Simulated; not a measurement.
# Ba2Ti2O6, r2SCAN +U: a self-consistent calculation at fixed positions

Program: an electronic-structure code (development build), plane waves with its own PAW datasets. The cell matches entry 9014756 of the Crystallography Open Database, at 0.973 times its volume per atom.

## Input

Lengths are in Å, energies in eV and positions fractional. Keys for the starting density, mixing and convergence are left out.

```yaml
crystal:
  lattice:
    - [3.97746148, 3.96720682, 0.0]
    - [3.95697198, -3.96720682, 0.0]
    - [0.01024475, 0.01022494, 3.96718701]
  atoms:
    - { symbol: Ba, position: [0.0, 0.0, 0.0] }
    - { symbol: Ba, position: [0.5, 0.5, 0.0] }
    - { symbol: Ti, position: [0.486, 0.0, 0.486] }
    - { symbol: Ti, position: [0.986, 0.5, 0.486] }
    - { symbol: O, position: [0.0084, 0.5, 0.0185] }
    - { symbol: O, position: [0.5084, 0.0, 0.0185] }
    - { symbol: O, position: [0.26345, 0.75505, 0.5084] }
    - { symbol: O, position: [0.76345, 0.25505, 0.5084] }
    - { symbol: O, position: [0.26345, 0.24495, 0.5084] }
    - { symbol: O, position: [0.76345, 0.74495, 0.5084] }
kpoints:
  mp_grid: { grid: [3, 3, 5], shift: [0.0, 0.0, 0.0] }
magnetization:
  spin_polarized: false
scf:
  occupations: { method: fermi_dirac }
hamiltonian:
  pseudopotentials: { kind: paw }
  xc: r2scan
  hubbard:
    projectors: all-electron-ortho-atomic
    sites: [{ species: Ti, l: d, u: 1.84, j: 0.76 }]
basis:
  ecutwfc: 500
```

## Result

- Free energy: -20365.6606 eV per cell, -2036.5661 eV per atom (its zero depends on the PAW datasets)
- Energy extrapolated to zero smearing: -20365.6606 eV per cell
- Valence electrons: 80
- k-points at the start of the run: 16
- Spin: not polarised

Electrons near each atom are the smooth valence density's integral over a sphere (radii in Å: Ba 1.40, Ti 1.40, O 0.95). The spheres may overlap, only waves up to 11 Å⁻¹ are summed, and the values aren't ionic charges.

| Atom | Electrons |
|---|---|
| Ba 1 | 7.46 |
| Ba 2 | 7.46 |
| Ti 3 | 12.02 |
| Ti 4 | 12.02 |
| O 5 | 5.78 |
| O 6 | 5.78 |
| O 7 | 5.78 |
| O 8 | 5.78 |
| O 9 | 5.78 |
| O 10 | 5.78 |

Eigenvalues of the Hubbard occupation matrices (for one spin):

- Ti 3 3d: 0.19 0.19 0.19 0.29 0.29
- Ti 4 3d: 0.19 0.19 0.19 0.29 0.29

Long-wave Fourier components of the smooth valence density, as its integral over the cell times exp(-iG·r), in electrons:

| h k l | d, Å | Re | Im |
|---|---|---|---|
| 1 1 0 | 3.967 | -17.0 | -1.66 |
| 1 -1 0 | 3.967 | -17.0 | -1.66 |
| 0 0 1 | 3.967 | -17.0 | -1.66 |
| 2 0 0 | 2.809 | 10.8 | 4.48 |
| 1 1 1 | 2.809 | 10.8 | 4.48 |
| 1 -1 1 | 2.809 | 10.8 | 4.48 |
| 0 2 0 | 2.802 | 10.8 | 0.00 |
| 1 1 -1 | 2.802 | 10.8 | 0.00 |
| 1 -1 -1 | 2.802 | 10.8 | 0.00 |
| 2 0 1 | 2.296 | 14.0 | -7.86 |
| 0 2 1 | 2.288 | 14.0 | -2.63 |
| 0 2 -1 | 2.288 | 14.0 | 2.63 |
| 2 0 -1 | 2.288 | 14.0 | -2.63 |
| 2 2 0 | 1.984 | 29.0 | -1.09 |

This state isn't known to be the ground state.
